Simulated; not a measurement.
# K2Au2S2, PBE with spin-orbit coupling: a self-consistent calculation at fixed positions

Program: an electronic-structure code (development build), plane waves with its own PAW datasets. The cell is strained, with displaced atoms. It was generated, and needn't be a real material.

## Input

Lengths are in Å, energies in eV and positions fractional. Keys for the starting density, mixing and convergence are left out.

```yaml
crystal:
  lattice:
    - [3.090833, 3.847484, 0.083343]
    - [3.035624, -3.803148, 0.024414]
    - [-0.111449, -0.048945, -6.491565]
  atoms:
    - { symbol: K, position: [0.36473, 0.649231, 0.754974] }
    - { symbol: K, position: [0.636747, 0.424559, 0.245136] }
    - { symbol: Au, position: [0.991056, 0.961556, 0.995331] }
    - { symbol: Au, position: [0.024909, 0.013977, 0.502294] }
    - { symbol: S, position: [0.821221, 0.206956, 0.751306] }
    - { symbol: S, position: [0.216349, 0.808904, 0.258062] }
kpoints:
  mp_grid: { grid: [4, 4, 3], shift: [0.0, 0.0, 0.0] }
magnetization:
  noncollinear: true
  spin_orbit: true
scf:
  occupations: { method: cold, width: 0.2904 }
hamiltonian:
  pseudopotentials: { kind: paw_fr }
  xc: pbe
basis:
  ecutwfc: 420
```

## Result

- Free energy: -31257.3377 eV per cell, -5209.5563 eV per atom (its zero depends on the PAW datasets)
- Energy extrapolated to zero smearing: -31257.3377 eV per cell
- Valence electrons: 68
- k-points at the start of the run: 26
- Spin: spinor wavefunctions, with every site's spin moment under 0.01 μB

Electrons near each atom are the smooth valence density's integral over a sphere (radii in Å: K 1.40, Au 1.40, S 1.32). The spheres may overlap, only waves up to 11 Å⁻¹ are summed, and the values aren't ionic charges.

| Atom | Electrons |
|---|---|
| K 1 | 7.88 |
| K 2 | 7.86 |
| Au 3 | 18.11 |
| Au 4 | 18.13 |
| S 5 | 5.62 |
| S 6 | 5.68 |

Long-wave Fourier components of the smooth valence density, as the integral over the cell of the density times exp(-iG·r), in electrons:

| h k l | d, Å | Re | Im |
|---|---|---|---|
| 0 0 1 | 6.488 | 0.24 | 0.75 |
| 1 0 0 | 4.813 | 24.8 | -1.85 |
| 0 1 0 | 4.748 | 23.2 | 4.60 |
| 1 0 -1 | 3.935 | -2.33 | 1.82 |
| 0 1 -1 | 3.864 | 0.06 | 2.40 |
| 1 -1 0 | 3.825 | 21.8 | -3.10 |
| 1 0 1 | 3.800 | 2.16 | 4.56 |
| 0 1 1 | 3.800 | -1.50 | 6.49 |
| 1 -1 -1 | 3.317 | 14.1 | 0.32 |
| 1 -1 1 | 3.274 | -14.1 | -3.02 |
| 0 0 2 | 3.244 | 8.01 | 0.75 |
| 1 1 0 | 3.062 | 37.8 | -2.60 |
| 1 1 -1 | 2.807 | 1.39 | 4.99 |
| 1 0 -2 | 2.737 | 25.5 | -1.34 |

This state isn't known to be the ground state.
